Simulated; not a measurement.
# Cd2Cu2F8, PBE +U: a self-consistent calculation at fixed positions

Program: an electronic-structure code (development build), plane waves with its own PAW datasets. The cell matches entry 4030528 of the Crystallography Open Database, at 0.994 times its volume per atom.

## Input

Lengths are in Å, energies in eV and positions fractional. Keys for the starting density, mixing and convergence are left out.

```yaml
crystal:
  lattice:
    - [-2.65852307, 2.65852307, 5.14939153]
    - [2.65852307, -2.65852307, 5.14939153]
    - [2.65852307, 2.65852307, -5.14939153]
  atoms:
    - { symbol: Cd, position: [0.25, 0.25, 0.0] }
    - { symbol: Cd, position: [0.75, 0.75, 0.0] }
    - { symbol: Cu, position: [0.5, 0.0, 0.5] }
    - { symbol: Cu, position: [0.0, 0.5, 0.5] }
    - { symbol: F, position: [0.8101, 0.3101, 0.8662] }
    - { symbol: F, position: [0.3101, 0.4439, 0.5] }
    - { symbol: F, position: [0.4439, 0.9439, 0.1338] }
    - { symbol: F, position: [0.9439, 0.8101, 0.5] }
    - { symbol: F, position: [0.6899, 0.5561, 0.5] }
    - { symbol: F, position: [0.1899, 0.6899, 0.1338] }
    - { symbol: F, position: [0.0561, 0.1899, 0.5] }
    - { symbol: F, position: [0.5561, 0.0561, 0.8662] }
kpoints:
  mp_grid: { grid: [4, 4, 5], shift: [0.0, 0.0, 0.0] }
magnetization:
  spin_polarized: true
scf:
  occupations: { method: fermi_dirac, width: 0.0191 }
hamiltonian:
  pseudopotentials: { kind: paw }
  xc: pbe
  hubbard:
    projectors: all-electron-ortho-atomic
    sites: [{ species: Cu, l: d, u_eff: 6.65 }]
basis:
  ecutwfc: 420
```

## Result

- Free energy: -36224.2786 eV per cell, -3018.6899 eV per atom (its zero depends on the PAW datasets)
- Energy extrapolated to zero smearing: -36224.2786 eV per cell
- Valence electrons: 134
- k-points at the start of the run: 27
- Spin: collinear
- Total spin moment of the cell: about 2.0 μB

Electrons near each atom are the smooth valence density's integral over a sphere (radii in Å: Cd 1.40, Cu 1.40, F 0.96). The spheres may overlap, only waves up to 11 Å⁻¹ are summed, and the values aren't ionic charges. The spin moments are the program's own, from other spheres that don't overlap.

| Atom | Electrons | Spin moment, μB |
|---|---|---|
| Cd 1 | 18.59 | 0.00 |
| Cd 2 | 18.59 | 0.00 |
| Cu 3 | 18.97 | 0.78 |
| Cu 4 | 18.97 | 0.78 |
| F 5 | 6.72 | 0.05 |
| F 6 | 6.72 | 0.05 |
| F 7 | 6.72 | 0.05 |
| F 8 | 6.72 | 0.05 |
| F 9 | 6.72 | 0.05 |
| F 10 | 6.72 | 0.05 |
| F 11 | 6.72 | 0.05 |
| F 12 | 6.72 | 0.05 |

Long-wave Fourier components of the smooth valence density, as its integral over the cell times exp(-iG·r), in electrons:

| h k l | d, Å | Re | Im |
|---|---|---|---|
| 1 1 -1 | 5.149 | -1.55 | 0.00 |
| 0 0 1 | 3.760 | -8.94 | 0.00 |
| 1 -1 0 | 3.760 | -8.94 | 0.00 |
| 0 2 -1 | 3.037 | -55.8 | 0.00 |
| 1 1 0 | 3.037 | -55.8 | 0.00 |
| 1 1 -2 | 3.037 | -55.8 | 0.00 |
| 2 0 -1 | 3.037 | -55.8 | 0.00 |
| 1 -1 1 | 2.659 | 24.6 | 0.00 |
| 1 -1 -1 | 2.659 | 24.6 | 0.00 |
| 2 2 -2 | 2.575 | 10.9 | 0.00 |
| 0 2 0 | 2.362 | 3.58 | 0.00 |
| 0 2 -2 | 2.362 | 3.58 | 0.00 |
| 2 0 0 | 2.362 | 3.58 | 0.00 |
| 2 0 -2 | 2.362 | 3.58 | 0.00 |

This state isn't known to be the ground state.
